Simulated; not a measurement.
# Pt4In2Sr4, BLYP: a self-consistent calculation at fixed positions

Program: an electronic-structure code (development build), plane waves with its own PAW datasets. The cell is a known structure type with other elements put in, at an estimated volume, with no exact symmetry. It was generated, and needn't be a real material.

## Input

Lengths are in Å, energies in eV and positions fractional. Keys for the starting density, mixing and convergence are left out.

```yaml
crystal:
  lattice:
    - [4.954541, 2.95749687, -0.08203823]
    - [5.01447062, -3.06022874, 0.12398988]
    - [1.80364358, 0.25914582, -7.95811307]
  atoms:
    - { symbol: Pt, position: [0.28227, 0.997043, 0.976949] }
    - { symbol: Pt, position: [0.980832, 0.658881, 0.497394] }
    - { symbol: Pt, position: [0.709421, 0.96343, 0.017532] }
    - { symbol: Pt, position: [0.108353, 0.262281, 0.457533] }
    - { symbol: In, position: [0.081462, 0.854926, 0.751803] }
    - { symbol: In, position: [0.857054, 0.098957, 0.283536] }
    - { symbol: Sr, position: [0.468703, 0.246506, 0.60344] }
    - { symbol: Sr, position: [0.823495, 0.480975, 0.854597] }
    - { symbol: Sr, position: [0.531214, 0.75684, 0.343641] }
    - { symbol: Sr, position: [0.184901, 0.466936, 0.143493] }
kpoints:
  mp_grid: { grid: [4, 4, 3], shift: [0.0, 0.0, 0.0] }
magnetization:
  spin_polarized: false
scf:
  occupations: { method: fermi_dirac }
  lower_state_search: "off"
hamiltonian:
  pseudopotentials: { kind: paw }
  xc: blyp
basis:
  ecutwfc: 420
```

## Result

- Free energy: -75654.1243 eV per cell, -7565.4124 eV per atom (its zero depends on the PAW datasets)
- Energy extrapolated to zero smearing: -75654.0482 eV per cell
- Valence electrons: 138
- k-points at the start of the run: 26
- Spin: not polarised

Electrons near each atom are the smooth valence density's integral over a sphere (radii in Å: Pt 1.40, In 1.40, Sr 1.40). The spheres may overlap, only waves up to 11 Å⁻¹ are summed, and the values aren't ionic charges.

| Atom | Electrons |
|---|---|
| Pt 1 | 17.06 |
| Pt 2 | 17.56 |
| Pt 3 | 17.15 |
| Pt 4 | 17.62 |
| In 5 | 11.64 |
| In 6 | 11.65 |
| Sr 7 | 8.29 |
| Sr 8 | 8.15 |
| Sr 9 | 8.21 |
| Sr 10 | 8.23 |

Long-wave Fourier components of the smooth valence density, as its integral over the cell times exp(-iG·r), in electrons:

| h k l | d, Å | Re | Im |
|---|---|---|---|
| 0 0 1 | 7.952 | -3.07 | -5.78 |
| 0 1 0 | 5.192 | 21.8 | 1.18 |
| 1 0 0 | 5.032 | 27.3 | -4.97 |
| 1 1 0 | 4.864 | -19.6 | 5.22 |
| 1 0 1 | 4.624 | -14.2 | 6.64 |
| 1 1 1 | 4.622 | 5.38 | -0.34 |
| 0 1 1 | 4.465 | 19.0 | 5.65 |
| 0 1 -1 | 4.238 | 33.7 | 7.73 |
| 0 0 2 | 3.976 | 29.5 | 11.9 |
| 1 0 -1 | 3.958 | -25.0 | 3.91 |
| 1 1 -1 | 3.797 | 5.72 | -8.61 |
| 1 1 2 | 3.472 | -8.51 | -0.08 |
| 1 0 2 | 3.416 | -1.82 | 0.17 |
| 0 1 2 | 3.247 | 4.63 | 0.64 |

This state isn't known to be the ground state.
